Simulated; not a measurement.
# Pd4CrCl, a composed functional: a self-consistent calculation at fixed positions

Program: an electronic-structure code (development build), plane waves with its own PAW datasets. The cell is a crystal's, with a point defect. It was generated, and needn't be a real material.

## Input

Lengths are in Å, energies in eV and positions fractional. Keys for the starting density, mixing and convergence are left out.

```yaml
crystal:
  lattice:
    - [-2.75496, 5.465607, 2.746047]
    - [2.769712, -0.000845, 2.762489]
    - [2.766428, 2.737318, 0.002439]
  atoms:
    - { symbol: Pd, position: [0.130268, 0.403181, 0.226211] }
    - { symbol: Pd, position: [0.629362, 0.868181, 0.250923] }
    - { symbol: Pd, position: [0.371405, 0.135512, 0.74061] }
    - { symbol: Pd, position: [0.867054, 0.630401, 0.740994] }
    - { symbol: Cr, position: [0.99642, 0.001811, 0.007431] }
    - { symbol: Cl, position: [0.509976, 0.530555, 0.964956] }
kpoints:
  mp_grid: { grid: [3, 5, 6], shift: [0.5, 0.5, 0.5] }
magnetization:
  spin_polarized: false
scf:
  occupations: { method: gaussian, width: 0.0247 }
  lower_state_search: "off"
hamiltonian:
  pseudopotentials: { kind: paw }
  xc:
    exchange: { pbe: { weight: 1.0, kappa: 0.604, mu: 0.2523 } }
    correlation: { pbe: { weight: 1.0, beta: 0.0357 } }
total_charge: 2
basis:
  ecutwfc: 420
```

## Result

- Free energy: -32533.7975 eV per cell, -5422.2996 eV per atom (its zero depends on the PAW datasets)
- Energy extrapolated to zero smearing: -32533.7954 eV per cell
- Valence electrons: 91
- k-points at the start of the run: 45
- Spin: not polarised

Electrons near each atom are the smooth valence density's integral over a sphere (radii in Å: Pd 1.40, Cr 1.40, Cl 1.28). The spheres may overlap, only waves up to 11 Å⁻¹ are summed, and the values aren't ionic charges.

| Atom | Electrons |
|---|---|
| Pd 1 | 17.39 |
| Pd 2 | 17.47 |
| Pd 3 | 17.36 |
| Pd 4 | 17.49 |
| Cr 5 | 13.96 |
| Cl 6 | 6.64 |

Long-wave Fourier components of the smooth valence density, as its integral over the cell times exp(-iG·r), in electrons:

| h k l | d, Å | Re | Im |
|---|---|---|---|
| 1 0 0 | 6.340 | 6.36 | 0.88 |
| 0 1 1 | 3.334 | 6.95 | -0.37 |
| 0 1 0 | 3.329 | 4.09 | 2.42 |
| 1 0 1 | 3.307 | 7.35 | -2.36 |
| 1 -1 0 | 3.183 | 14.5 | 0.70 |
| 1 1 1 | 3.181 | 15.0 | -0.46 |
| 0 0 1 | 3.178 | 13.5 | 0.42 |
| 2 0 0 | 3.170 | 9.97 | -0.04 |
| 1 -1 -1 | 2.764 | -31.5 | 0.57 |
| 1 1 0 | 2.757 | -31.2 | 1.71 |
| 2 0 1 | 2.735 | -30.9 | -2.77 |
| 1 0 -1 | 2.529 | 6.78 | 0.23 |
| 2 -1 0 | 2.524 | 4.14 | 1.96 |
| 2 1 1 | 2.521 | 6.53 | 0.23 |

This state isn't known to be the ground state.
